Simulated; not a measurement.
# Pd5ZnSe, LDA: a self-consistent calculation at fixed positions

Program: an electronic-structure code (development build), plane waves with its own PAW datasets. The cell is strained, with displaced atoms. It was generated, and needn't be a real material.

## Input

Lengths are in Å, energies in eV and positions fractional. Keys for the starting density, mixing and convergence are left out.

```yaml
crystal:
  lattice:
    - [3.953647, -0.001615, -0.003886]
    - [-0.001615, 3.952557, 0.000439]
    - [-0.006825, 0.000771, 6.946083]
  atoms:
    - { symbol: Pd, position: [0.51864, 0.035851, 0.724893], spin: 1, spin_axis: [-0.54583, 0.75564, -0.36206] }
    - { symbol: Pd, position: [0.006807, 0.490743, 0.735085], spin: 1, spin_axis: [-0.43113, -0.4838, -0.76162] }
    - { symbol: Pd, position: [0.494484, 0.016735, 0.272204], spin: 1, spin_axis: [0.75608, 0.51905, 0.39865] }
    - { symbol: Pd, position: [0.983995, 0.495218, 0.29315], spin: 1, spin_axis: [0.9128, -0.09137, 0.39807] }
    - { symbol: Pd, position: [0.031813, 0.000315, 0.98665], spin: 1, spin_axis: [0.74155, 0.45592, 0.49218] }
    - { symbol: Zn, position: [0.504825, 0.500799, 0.989762] }
    - { symbol: Se, position: [0.997566, 0.002999, 0.49604] }
kpoints:
  mp_grid: { grid: [5, 5, 3], shift: [0.5, 0.5, 0.5] }
magnetization:
  noncollinear: true
  spin_orbit: false
scf:
  occupations: { method: fermi_dirac }
hamiltonian:
  pseudopotentials: { kind: paw }
  xc: lda
total_charge: 2
basis:
  ecutwfc: 420
```

## Result

- Free energy: -42887.3955 eV per cell, -6126.7708 eV per atom (its zero depends on the PAW datasets)
- Energy extrapolated to zero smearing: -42887.2881 eV per cell
- Valence electrons: 116
- k-points at the start of the run: 75
- Spin: spinor wavefunctions, with every site's spin moment under 0.01 μB

Electrons near each atom are the smooth valence density's integral over a sphere (radii in Å: Pd 1.40, Zn 1.40, Se 1.40). The spheres may overlap, only waves up to 11 Å⁻¹ are summed, and the values aren't ionic charges.

| Atom | Electrons |
|---|---|
| Pd 1 | 17.22 |
| Pd 2 | 17.23 |
| Pd 3 | 17.15 |
| Pd 4 | 17.17 |
| Pd 5 | 17.14 |
| Zn 6 | 11.17 |
| Se 7 | 15.22 |

Long-wave Fourier components of the smooth valence density, as its integral over the cell times exp(-iG·r), in electrons:

| h k l | d, Å | Re | Im |
|---|---|---|---|
| 0 0 1 | 6.946 | 2.02 | 2.21 |
| 1 0 0 | 3.954 | 16.3 | -0.33 |
| 0 1 0 | 3.953 | 16.2 | -5.98 |
| 0 0 2 | 3.473 | -14.8 | 7.73 |
| 1 0 -1 | 3.439 | -9.01 | -3.66 |
| 0 1 1 | 3.436 | -5.12 | 0.56 |
| 0 1 -1 | 3.435 | -8.83 | 1.51 |
| 1 0 1 | 3.433 | -8.89 | -2.15 |
| 1 -1 0 | 2.796 | -14.3 | -4.35 |
| 1 1 0 | 2.794 | -13.8 | 0.32 |
| 1 0 -2 | 2.612 | 12.5 | -7.76 |
| 0 1 2 | 2.609 | 11.3 | 1.43 |
| 0 1 -2 | 2.609 | 12.0 | 6.37 |
| 1 0 2 | 2.607 | 12.8 | 1.99 |

This state isn't known to be the ground state.
